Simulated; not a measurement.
# Eu2Au2Cd2O6, PBE +U: a self-consistent calculation at fixed positions

Program: an electronic-structure code (development build), plane waves with its own PAW datasets. The cell is a known structure type with other elements put in, then strained and with its atoms displaced. It was generated, and needn't be a real material.

## Input

Lengths are in Å, energies in eV and positions fractional. Keys for the starting density, mixing and convergence are left out.

```yaml
crystal:
  lattice:
    - [0.051747, 3.76512, -0.050633]
    - [6.368061, -1.796367, 0.085732]
    - [1.739113, 0.115968, -6.702557]
  atoms:
    - { symbol: Eu, position: [0.647616, 0.294432, 0.934756], spin: 7.0 }
    - { symbol: Eu, position: [0.35908, 0.696, 0.075003], spin: 7.0 }
    - { symbol: Au, position: [0.005818, 0.005468, 0.222444] }
    - { symbol: Au, position: [0.991873, 0.985263, 0.778051] }
    - { symbol: Cd, position: [0.351162, 0.709859, 0.564966] }
    - { symbol: Cd, position: [0.635948, 0.275202, 0.450943] }
    - { symbol: O, position: [0.836653, 0.660815, 0.87377] }
    - { symbol: O, position: [0.151129, 0.326901, 0.129032] }
    - { symbol: O, position: [0.484193, 0.985197, 0.802529] }
    - { symbol: O, position: [0.506531, 0.017395, 0.189869] }
    - { symbol: O, position: [0.152974, 0.297255, 0.734423] }
    - { symbol: O, position: [0.855877, 0.698154, 0.272588] }
kpoints:
  mp_grid: { grid: [5, 3, 3], shift: [0.5, 0.0, 0.5] }
magnetization:
  spin_polarized: true
scf:
  occupations: { method: fermi_dirac, width: 0.0693 }
hamiltonian:
  pseudopotentials: { kind: paw }
  xc: pbe
  hubbard:
    sites: [{ species: Eu, l: f, u_eff: 3.03 }]
    projectors: all-electron-ortho-atomic
basis:
  ecutwfc: 420
```

## Result

- Free energy: -63738.7935 eV per cell, -5311.5661 eV per atom (its zero depends on the PAW datasets)
- Energy extrapolated to zero smearing: -63738.7368 eV per cell
- Valence electrons: 148
- k-points at the start of the run: 23
- Spin: collinear
- Total spin moment of the cell: about 12.6 μB

Electrons near each atom are the smooth valence density's integral over a sphere (radii in Å: Eu 1.40, Au 1.40, Cd 1.40, O 0.95). The spheres may overlap, only waves up to 11 Å⁻¹ are summed, and the values aren't ionic charges. The spin moments are the program's own, from other spheres that don't overlap.

| Atom | Electrons | Spin moment, μB |
|---|---|---|
| Eu 1 | 15.13 | 6.06 |
| Eu 2 | 15.07 | 6.19 |
| Au 3 | 18.81 | -0.01 |
| Au 4 | 18.77 | -0.01 |
| Cd 5 | 18.57 | -0.01 |
| Cd 6 | 18.57 | 0.00 |
| O 7 | 5.72 | -0.05 |
| O 8 | 5.73 | -0.05 |
| O 9 | 5.93 | -0.03 |
| O 10 | 5.94 | -0.03 |
| O 11 | 5.70 | -0.04 |
| O 12 | 5.72 | -0.04 |

Long-wave Fourier components of the smooth valence density, as its integral over the cell times exp(-iG·r), in electrons:

| h k l | d, Å | Re | Im |
|---|---|---|---|
| 0 0 1 | 6.717 | 9.08 | 0.93 |
| 0 1 0 | 6.203 | 19.3 | 0.00 |
| 0 1 1 | 5.230 | 4.72 | -0.24 |
| 0 1 -1 | 4.091 | 5.06 | 0.48 |
| 1 0 0 | 3.621 | -4.39 | -0.51 |
| 1 -1 0 | 3.582 | -4.61 | -0.41 |
| 0 0 2 | 3.358 | -5.28 | -2.86 |
| 1 0 1 | 3.325 | 11.2 | 0.22 |
| 0 1 2 | 3.307 | -13.7 | -2.20 |
| 1 -1 -1 | 3.219 | 11.2 | 1.13 |
| 0 2 1 | 3.117 | 8.32 | 0.85 |
| 1 -1 1 | 3.105 | 7.74 | -0.11 |
| 0 2 0 | 3.102 | -20.8 | -2.67 |
| 1 0 -1 | 3.066 | 6.55 | 1.21 |

This state isn't known to be the ground state.
